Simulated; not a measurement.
# Co4As4Se4, a composed functional: a self-consistent calculation at fixed positions

Program: an electronic-structure code (development build), plane waves with its own PAW datasets. The cell is a known structure type with other elements put in, at an estimated volume. It was generated, and needn't be a real material.

## Input

Lengths are in Å, energies in eV and positions fractional. Keys for the starting density, mixing and convergence are left out.

```yaml
crystal:
  lattice:
    - [5.815717, 0.0, 0.0]
    - [0.0, 5.815717, 0.0]
    - [0.0, 0.0, 5.815717]
  atoms:
    - { symbol: Co, position: [0.9871, 0.9871, 0.9871] }
    - { symbol: Co, position: [0.5129, 0.0129, 0.4871] }
    - { symbol: Co, position: [0.4871, 0.5129, 0.0129] }
    - { symbol: Co, position: [0.0129, 0.4871, 0.5129] }
    - { symbol: As, position: [0.6278, 0.6278, 0.6278] }
    - { symbol: As, position: [0.8722, 0.3722, 0.1278] }
    - { symbol: As, position: [0.1278, 0.8722, 0.3722] }
    - { symbol: As, position: [0.3722, 0.1278, 0.8722] }
    - { symbol: Se, position: [0.3784, 0.3784, 0.3784] }
    - { symbol: Se, position: [0.1216, 0.6216, 0.8784] }
    - { symbol: Se, position: [0.8784, 0.1216, 0.6216] }
    - { symbol: Se, position: [0.6216, 0.8784, 0.1216] }
kpoints:
  mp_grid: { grid: [3, 3, 3], shift: [0.5, 0.5, 0.5] }
magnetization:
  spin_polarized: false
scf:
  occupations: { method: fermi_dirac }
  lower_state_search: "off"
hamiltonian:
  pseudopotentials: { kind: paw }
  xc:
    exchange: { pbe: { weight: 1.0, kappa: 0.783, mu: 0.1137 } }
    correlation: { pbe: { weight: 1.0, beta: 0.032 } }
basis:
  ecutwfc: 420
```

## Result

- Free energy: -61327.4007 eV per cell, -5110.6167 eV per atom (its zero depends on the PAW datasets)
- Energy extrapolated to zero smearing: -61327.3862 eV per cell
- Valence electrons: 192
- k-points at the start of the run: 4
- Spin: not polarised

Electrons near each atom are the smooth valence density's integral over a sphere (radii in Å: Co 1.39, As 1.40, Se 1.40). The spheres may overlap, only waves up to 11 Å⁻¹ are summed, and the values aren't ionic charges.

| Atom | Electrons |
|---|---|
| Co 1 | 17.00 |
| Co 2 | 17.00 |
| Co 3 | 17.00 |
| Co 4 | 17.00 |
| As 5 | 14.05 |
| As 6 | 14.05 |
| As 7 | 14.05 |
| As 8 | 14.05 |
| Se 9 | 15.21 |
| Se 10 | 15.21 |
| Se 11 | 15.21 |
| Se 12 | 15.21 |

Long-wave Fourier components of the smooth valence density, as its integral over the cell times exp(-iG·r), in electrons:

| h k l | d, Å | Re | Im |
|---|---|---|---|
| 0 1 1 | 4.112 | 0.00 | 6.41 |
| 0 1 -1 | 4.112 | 0.00 | 6.41 |
| 1 0 1 | 4.112 | 0.00 | 6.41 |
| 1 0 -1 | 4.112 | 0.00 | -6.41 |
| 1 1 0 | 4.112 | 0.00 | 6.41 |
| 1 -1 0 | 4.112 | 0.00 | 6.41 |
| 1 1 1 | 3.358 | 21.0 | -0.61 |
| 1 1 -1 | 3.358 | 21.0 | 0.61 |
| 1 -1 1 | 3.358 | 21.0 | 0.61 |
| 1 -1 -1 | 3.358 | 21.0 | -0.61 |
| 0 0 2 | 2.908 | 49.5 | 0.00 |
| 0 2 0 | 2.908 | 49.5 | 0.00 |
| 2 0 0 | 2.908 | 49.5 | 0.00 |
| 0 1 2 | 2.601 | 0.00 | 4.21 |

This state isn't known to be the ground state.
